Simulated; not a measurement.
# Ca4SnGa3Pt4, PBE: a self-consistent calculation at fixed positions

Program: an electronic-structure code (development build), plane waves with its own PAW datasets. The cell is a crystal's, with a point defect. It was generated, and needn't be a real material.

## Input

Lengths are in Å, energies in eV and positions fractional. Keys for the starting density, mixing and convergence are left out.

```yaml
crystal:
  lattice:
    - [7.197866, -0.053654, -0.06434]
    - [-0.033078, 4.632761, -0.209355]
    - [-0.068021, -0.359009, 8.137697]
  atoms:
    - { symbol: Ca, position: [0.01139, 0.255059, 0.695725] }
    - { symbol: Ca, position: [0.495728, 0.744025, 0.187993] }
    - { symbol: Ca, position: [0.508161, 0.260136, 0.803654] }
    - { symbol: Ca, position: [0.992162, 0.752645, 0.303533] }
    - { symbol: Sn, position: [0.166903, 0.2561, 0.084126] }
    - { symbol: Ga, position: [0.326895, 0.750175, 0.581002] }
    - { symbol: Ga, position: [0.66688, 0.245181, 0.420293] }
    - { symbol: Ga, position: [0.827235, 0.749361, 0.920774] }
    - { symbol: Pt, position: [0.302811, 0.24866, 0.395374] }
    - { symbol: Pt, position: [0.197678, 0.74294, 0.906354] }
    - { symbol: Pt, position: [0.804233, 0.24808, 0.099055] }
    - { symbol: Pt, position: [0.701298, 0.749073, 0.601105] }
kpoints:
  mp_grid: { grid: [3, 4, 3], shift: [0.0, 0.5, 0.0] }
magnetization:
  spin_polarized: false
scf:
  occupations: { method: gaussian, width: 0.0157 }
  lower_state_search: "off"
hamiltonian:
  pseudopotentials: { kind: paw }
  xc: pbe
basis:
  ecutwfc: 420
```

## Result

- Free energy: -74742.7486 eV per cell, -6228.5624 eV per atom (its zero depends on the PAW datasets)
- Energy extrapolated to zero smearing: -74742.7483 eV per cell
- Valence electrons: 165
- k-points at the start of the run: 18
- Spin: not polarised

Electrons near each atom are the smooth valence density's integral over a sphere (radii in Å: Ca 1.40, Sn 1.40, Ga 1.40, Pt 1.40). The spheres may overlap, only waves up to 11 Å⁻¹ are summed, and the values aren't ionic charges.

| Atom | Electrons |
|---|---|
| Ca 1 | 8.41 |
| Ca 2 | 8.43 |
| Ca 3 | 8.42 |
| Ca 4 | 8.44 |
| Sn 5 | 12.43 |
| Ga 6 | 11.92 |
| Ga 7 | 11.95 |
| Ga 8 | 11.96 |
| Pt 9 | 16.95 |
| Pt 10 | 16.96 |
| Pt 11 | 16.95 |
| Pt 12 | 16.89 |

Long-wave Fourier components of the smooth valence density, as its integral over the cell times exp(-iG·r), in electrons:

| h k l | d, Å | Re | Im |
|---|---|---|---|
| 0 0 1 | 8.112 | 1.61 | -1.14 |
| 1 0 0 | 7.196 | 0.72 | -0.35 |
| 1 0 -1 | 5.433 | 25.2 | 0.16 |
| 1 0 1 | 5.335 | 23.3 | -0.44 |
| 0 1 0 | 4.619 | -1.42 | 0.12 |
| 0 1 -1 | 4.177 | 25.0 | 1.91 |
| 0 0 2 | 4.056 | 17.5 | -0.92 |
| 1 -1 0 | 3.915 | 0.13 | 0.70 |
| 0 1 1 | 3.868 | -26.7 | -0.02 |
| 1 1 0 | 3.859 | -0.04 | 1.48 |
| 1 -1 1 | 3.620 | -9.27 | 1.55 |
| 1 1 -1 | 3.605 | 9.02 | 0.05 |
| 2 0 0 | 3.598 | -35.5 | -0.16 |
| 1 0 -2 | 3.562 | -15.1 | 1.09 |

This state isn't known to be the ground state.
